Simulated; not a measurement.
# PtTi, r2SCAN: a self-consistent calculation at fixed positions

Program: an electronic-structure code (development build), plane waves with its own PAW datasets. The cell matches entry 1523470 of the Crystallography Open Database, at 1.030 times its volume per atom.

## Input

Lengths are in Å, energies in eV and positions fractional. Keys for the starting density, mixing and convergence are left out.

```yaml
crystal:
  lattice:
    - [3.223061, 0.0, 0.0]
    - [0.0, 3.223061, 0.0]
    - [0.0, 0.0, 3.223061]
  atoms:
    - { symbol: Pt, position: [0.0, 0.0, 0.0] }
    - { symbol: Ti, position: [0.5, 0.5, 0.5] }
kpoints:
  mp_grid: { grid: [6, 6, 6], shift: [0.5, 0.5, 0.5] }
magnetization:
  spin_polarized: false
scf:
  occupations: { method: fermi_dirac, width: 0.0141 }
  lower_state_search: "off"
hamiltonian:
  pseudopotentials: { kind: paw }
  xc: r2scan
basis:
  ecutwfc: 500
```

## Result

- Free energy: -15042.7802 eV per cell, -7521.3901 eV per atom (its zero depends on the PAW datasets)
- Energy extrapolated to zero smearing: -15042.7791 eV per cell
- Valence electrons: 30
- k-points at the start of the run: 10
- Spin: not polarised

Electrons near each atom are the smooth valence density's integral over a sphere (radii in Å: Pt 1.40, Ti 1.40). The spheres may overlap, only waves up to 11 Å⁻¹ are summed, and the values aren't ionic charges.

| Atom | Electrons |
|---|---|
| Pt 1 | 17.08 |
| Ti 2 | 10.78 |

Long-wave Fourier components of the smooth valence density, as its integral over the cell times exp(-iG·r), in electrons:

| h k l | d, Å | Re | Im |
|---|---|---|---|
| 0 0 1 | 3.223 | 3.98 | 0.00 |
| 0 1 0 | 3.223 | 3.98 | 0.00 |
| 1 0 0 | 3.223 | 3.98 | 0.00 |
| 0 1 1 | 2.279 | 13.4 | 0.00 |
| 0 1 -1 | 2.279 | 13.4 | 0.00 |
| 1 0 1 | 2.279 | 13.4 | 0.00 |
| 1 0 -1 | 2.279 | 13.4 | 0.00 |
| 1 1 0 | 2.279 | 13.4 | 0.00 |
| 1 -1 0 | 2.279 | 13.4 | 0.00 |
| 1 1 1 | 1.861 | 1.14 | 0.00 |
| 1 1 -1 | 1.861 | 1.14 | 0.00 |
| 1 -1 1 | 1.861 | 1.14 | 0.00 |
| 1 -1 -1 | 1.861 | 1.14 | 0.00 |
| 0 0 2 | 1.611 | 7.47 | 0.00 |

This state isn't known to be the ground state.
